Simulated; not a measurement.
# Si4Hf4Pt4, a composed functional: a self-consistent calculation at fixed positions

Program: an electronic-structure code (development build), plane waves with its own PAW datasets. The cell matches entry 1522277 of the Crystallography Open Database, at 1.003 times its volume per atom.

## Input

Lengths are in Å, energies in eV and positions fractional. Keys for the starting density, mixing and convergence are left out.

```yaml
crystal:
  lattice:
    - [6.555473, 0.0, 0.0]
    - [0.0, 3.886838, 0.0]
    - [0.0, 0.0, 7.513419]
  atoms:
    - { symbol: Si, position: [0.7573, 0.25, 0.6223] }
    - { symbol: Si, position: [0.7427, 0.75, 0.1223] }
    - { symbol: Si, position: [0.2573, 0.25, 0.8777] }
    - { symbol: Si, position: [0.2427, 0.75, 0.3777] }
    - { symbol: Hf, position: [0.0257, 0.25, 0.1779] }
    - { symbol: Hf, position: [0.4743, 0.75, 0.6779] }
    - { symbol: Hf, position: [0.5257, 0.25, 0.3221] }
    - { symbol: Hf, position: [0.9743, 0.75, 0.8221] }
    - { symbol: Pt, position: [0.1448, 0.25, 0.5631] }
    - { symbol: Pt, position: [0.3552, 0.75, 0.0631] }
    - { symbol: Pt, position: [0.6448, 0.25, 0.9369] }
    - { symbol: Pt, position: [0.8552, 0.75, 0.4369] }
kpoints:
  mp_grid: { grid: [3, 5, 3], shift: [0.0, 0.0, 0.5] }
magnetization:
  spin_polarized: false
scf:
  occupations: { method: fermi_dirac, width: 0.0189 }
  lower_state_search: "off"
hamiltonian:
  pseudopotentials: { kind: paw }
  xc: { exchange: { pbe: 0.69, b88: 0.31 }, correlation: lyp }
basis:
  ecutwfc: 420
```

## Result

- Free energy: -115527.7385 eV per cell, -9627.3115 eV per atom (its zero depends on the PAW datasets)
- Energy extrapolated to zero smearing: -115527.7375 eV per cell
- Valence electrons: 192
- k-points at the start of the run: 12
- Spin: not polarised

Electrons near each atom are the smooth valence density's integral over a sphere (radii in Å: Si 1.40, Hf 1.40, Pt 1.40). The spheres may overlap, only waves up to 11 Å⁻¹ are summed, and the values aren't ionic charges.

| Atom | Electrons |
|---|---|
| Si 1 | 3.97 |
| Si 2 | 3.97 |
| Si 3 | 3.97 |
| Si 4 | 3.97 |
| Hf 5 | 24.07 |
| Hf 6 | 24.07 |
| Hf 7 | 24.07 |
| Hf 8 | 24.07 |
| Pt 9 | 17.31 |
| Pt 10 | 17.31 |
| Pt 11 | 17.31 |
| Pt 12 | 17.31 |

Long-wave Fourier components of the smooth valence density, as its integral over the cell times exp(-iG·r), in electrons:

| h k l | d, Å | Re | Im |
|---|---|---|---|
| 1 0 1 | 4.940 | 4.32 | 0.00 |
| 1 0 -1 | 4.940 | 4.32 | 0.00 |
| 0 0 2 | 3.757 | -12.2 | 0.00 |
| 0 1 1 | 3.452 | -44.8 | 0.00 |
| 0 1 -1 | 3.452 | 44.8 | 0.00 |
| 2 0 0 | 3.278 | 52.6 | 0.00 |
| 1 0 2 | 3.259 | -30.0 | 0.00 |
| 1 0 -2 | 3.259 | 30.0 | 0.00 |
| 1 1 1 | 3.055 | 23.9 | 0.00 |
| 1 1 -1 | 3.055 | 23.9 | 0.00 |
| 1 -1 1 | 3.055 | -23.9 | 0.00 |
| 1 -1 -1 | 3.055 | -23.9 | 0.00 |
| 2 0 1 | 3.004 | -3.76 | 0.00 |
| 2 0 -1 | 3.004 | 3.76 | 0.00 |

This state isn't known to be the ground state.
